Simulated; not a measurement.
# FeCo, PBEsol: a self-consistent calculation at fixed positions

Program: an electronic-structure code (development build), plane waves with its own PAW datasets. The cell is a known structure type with other elements put in, at an estimated volume, with no exact symmetry. It was generated, and needn't be a real material.

## Input

Lengths are in Å, energies in eV and positions fractional. Keys for the starting density, mixing and convergence are left out.

```yaml
crystal:
  lattice:
    - [2.73030874, 0.03158776, -0.03453923]
    - [0.10559443, 2.86205237, 0.00057974]
    - [0.06034798, 0.16972205, 2.84420186]
  atoms:
    - { symbol: Fe, position: [0.973083604, 0.967345159, 0.014995207], spin: 2.77, spin_axis: [0.0, 0.0, 1.0] }
    - { symbol: Co, position: [0.482765979, 0.499427987, 0.49637538], spin: 2.08, spin_axis: [1.0, 0.0, 0.0] }
kpoints:
  mp_grid: { grid: [7, 6, 6], shift: [0.5, 0.5, 0.0] }
magnetization:
  noncollinear: true
  spin_orbit: false
scf:
  occupations: { method: cold, width: 0.2808 }
hamiltonian:
  pseudopotentials: { kind: paw }
  xc: pbesol
basis:
  ecutwfc: 420
```

## Result

The moments were held by a constraint that the input above leaves out: spin_locking {"lock_directions": true}.

- Free energy: -9541.1921 eV per cell, -4770.5961 eV per atom (its zero depends on the PAW datasets)
- Energy extrapolated to zero smearing: -9541.1866 eV per cell
- Valence electrons: 33
- k-points at the start of the run: 126
- Spin: spinor wavefunctions
- Total spin moment of the cell: about (1.1, 0.0, 2.4) μB

Electrons near each atom are the smooth valence density's integral over a sphere (radii in Å: Fe 1.40, Co 1.39). The spheres may overlap, only waves up to 11 Å⁻¹ are summed, and the values aren't ionic charges. The spin moments are the program's own, under a smooth weight round each atom that overlaps its neighbours', so an atom can show some of a neighbour's spin and they needn't add up to the total.

| Atom | Electrons | Spin moment (x, y, z), μB |
|---|---|---|
| Fe 1 | 16.01 | 0.01, 0.00, 2.29 |
| Co 2 | 17.03 | 1.12, 0.00, 0.07 |

Long-wave Fourier components of the smooth valence density, as its integral over the cell times exp(-iG·r), in electrons:

| h k l | d, Å | Re | Im |
|---|---|---|---|
| 0 1 0 | 2.856 | -1.41 | 2.23 |
| 0 0 1 | 2.845 | -1.23 | -1.33 |
| 1 0 0 | 2.728 | -1.27 | 0.52 |
| 0 1 1 | 2.079 | 18.4 | 1.22 |
| 1 1 0 | 2.021 | 17.4 | 4.15 |
| 1 0 1 | 1.975 | 17.5 | 1.84 |
| 1 0 -1 | 1.962 | 17.2 | 2.93 |
| 0 1 -1 | 1.957 | 17.1 | 2.22 |
| 1 -1 0 | 1.927 | 17.2 | 0.67 |
| 1 1 1 | 1.686 | -1.34 | 0.83 |
| 1 -1 -1 | 1.623 | -1.13 | -0.25 |
| 1 1 -1 | 1.612 | -1.81 | 2.27 |
| 1 -1 1 | 1.569 | -1.13 | -1.76 |
| 0 2 0 | 1.428 | 11.6 | 2.23 |
